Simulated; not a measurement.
# V2N2Zr2, PBE: a self-consistent calculation at fixed positions

Program: an electronic-structure code (development build), plane waves with its own PAW datasets. The cell is a known structure type with other elements put in, at an estimated volume. It was generated, and needn't be a real material.

## Input

Lengths are in Å, energies in eV and positions fractional. Keys for the starting density, mixing and convergence are left out.

```yaml
crystal:
  lattice:
    - [1.620062, 2.806029, 0.0]
    - [-1.620062, 2.806029, 0.0]
    - [0.0, -1.870686, 8.292945]
  atoms:
    - { symbol: V, position: [0.3868, 0.3868, 0.1604] }
    - { symbol: V, position: [0.6132, 0.6132, 0.8396] }
    - { symbol: "N", position: [0.2039, 0.2039, 0.6117] }
    - { symbol: "N", position: [0.7961, 0.7961, 0.3883] }
    - { symbol: Zr, position: [0.1194, 0.1194, 0.3582] }
    - { symbol: Zr, position: [0.8806, 0.8806, 0.6418] }
kpoints:
  mp_grid: { grid: [6, 6, 2], shift: [0.5, 0.5, 0.0] }
magnetization:
  spin_polarized: false
scf:
  occupations: { method: fermi_dirac, width: 0.0179 }
  lower_state_search: "off"
hamiltonian:
  pseudopotentials: { kind: paw }
  xc: pbe
basis:
  ecutwfc: 420
```

## Result

- Free energy: -14952.6865 eV per cell, -2492.1144 eV per atom (its zero depends on the PAW datasets)
- Energy extrapolated to zero smearing: -14952.6815 eV per cell
- Valence electrons: 60
- k-points at the start of the run: 24
- Spin: not polarised

Electrons near each atom are the smooth valence density's integral over a sphere (radii in Å: V 1.40, N 1.02, Zr 1.40). The spheres may overlap, only waves up to 11 Å⁻¹ are summed, and the values aren't ionic charges.

| Atom | Electrons |
|---|---|
| V 1 | 12.24 |
| V 2 | 12.24 |
| N 3 | 5.49 |
| N 4 | 5.49 |
| Zr 5 | 11.92 |
| Zr 6 | 11.92 |

Long-wave Fourier components of the smooth valence density, as its integral over the cell times exp(-iG·r), in electrons:

| h k l | d, Å | Re | Im |
|---|---|---|---|
| 0 0 1 | 8.293 | -7.82 | 0.00 |
| 0 0 2 | 4.146 | -10.7 | 0.00 |
| 0 1 0 | 2.788 | -1.84 | 0.00 |
| 1 0 0 | 2.788 | -1.84 | 0.00 |
| 1 1 -1 | 2.788 | -1.84 | 0.00 |
| 0 0 3 | 2.764 | -2.52 | 0.00 |
| 0 1 -1 | 2.737 | -2.26 | 0.00 |
| 1 0 -1 | 2.737 | -2.26 | 0.00 |
| 1 1 0 | 2.737 | -2.25 | 0.00 |
| 0 1 1 | 2.558 | -21.5 | 0.00 |
| 1 0 1 | 2.558 | -21.5 | 0.00 |
| 1 1 -2 | 2.558 | -21.5 | 0.00 |
| 0 1 -2 | 2.444 | 11.1 | 0.00 |
| 1 1 1 | 2.444 | 11.1 | 0.00 |

This state isn't known to be the ground state.
